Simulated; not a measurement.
# AsB, a composed functional: a self-consistent calculation at fixed positions

Program: an electronic-structure code (development build), plane waves with its own PAW datasets. The cell is a known structure type with other elements put in, at an estimated volume. It was generated, and needn't be a real material.

## Input

Lengths are in Å, energies in eV and positions fractional. Keys for the starting density, mixing and convergence are left out.

```yaml
crystal:
  lattice:
    - [0.0, 2.333558, 2.333558]
    - [2.333558, 0.0, 2.333558]
    - [2.333558, 2.333558, 0.0]
  atoms:
    - { symbol: As, position: [0.0, 0.0, 0.0] }
    - { symbol: B, position: [0.5, 0.5, 0.5] }
kpoints:
  mp_grid: { grid: [7, 7, 7], shift: [0.0, 0.0, 0.0] }
magnetization:
  spin_polarized: false
scf:
  occupations: { method: gaussian, width: 0.0257 }
  lower_state_search: "off"
hamiltonian:
  pseudopotentials: { kind: paw }
  xc: { exchange: r2scan, correlation: pbesol }
basis:
  ecutwfc: 500
```

## Result

- Free energy: -5025.4126 eV per cell, -2512.7063 eV per atom (its zero depends on the PAW datasets)
- Energy extrapolated to zero smearing: -5025.4123 eV per cell
- Valence electrons: 18
- k-points at the start of the run: 20
- Spin: not polarised

Electrons near each atom are the smooth valence density's integral over a sphere (radii in Å: As 1.40, B 1.15). The spheres may overlap, only waves up to 11 Å⁻¹ are summed, and the values aren't ionic charges.

| Atom | Electrons |
|---|---|
| As 1 | 14.20 |
| B 2 | 2.67 |

Long-wave Fourier components of the smooth valence density, as its integral over the cell times exp(-iG·r), in electrons:

| h k l | d, Å | Re | Im |
|---|---|---|---|
| 0 0 1 | 2.695 | 8.20 | 0.00 |
| 0 1 0 | 2.695 | 8.20 | 0.00 |
| 1 0 0 | 2.695 | 8.20 | 0.00 |
| 1 1 1 | 2.695 | 8.20 | 0.00 |
| 0 1 1 | 2.334 | 9.05 | 0.00 |
| 1 0 1 | 2.334 | 9.05 | 0.00 |
| 1 1 0 | 2.334 | 9.05 | 0.00 |
| 0 1 -1 | 1.650 | 5.84 | 0.00 |
| 1 0 -1 | 1.650 | 5.84 | 0.00 |
| 1 1 2 | 1.650 | 5.84 | 0.00 |
| 1 2 1 | 1.650 | 5.84 | 0.00 |
| 1 -1 0 | 1.650 | 5.84 | 0.00 |
| 2 1 1 | 1.650 | 5.84 | 0.00 |
| 0 1 2 | 1.407 | 4.68 | 0.00 |

This state isn't known to be the ground state.
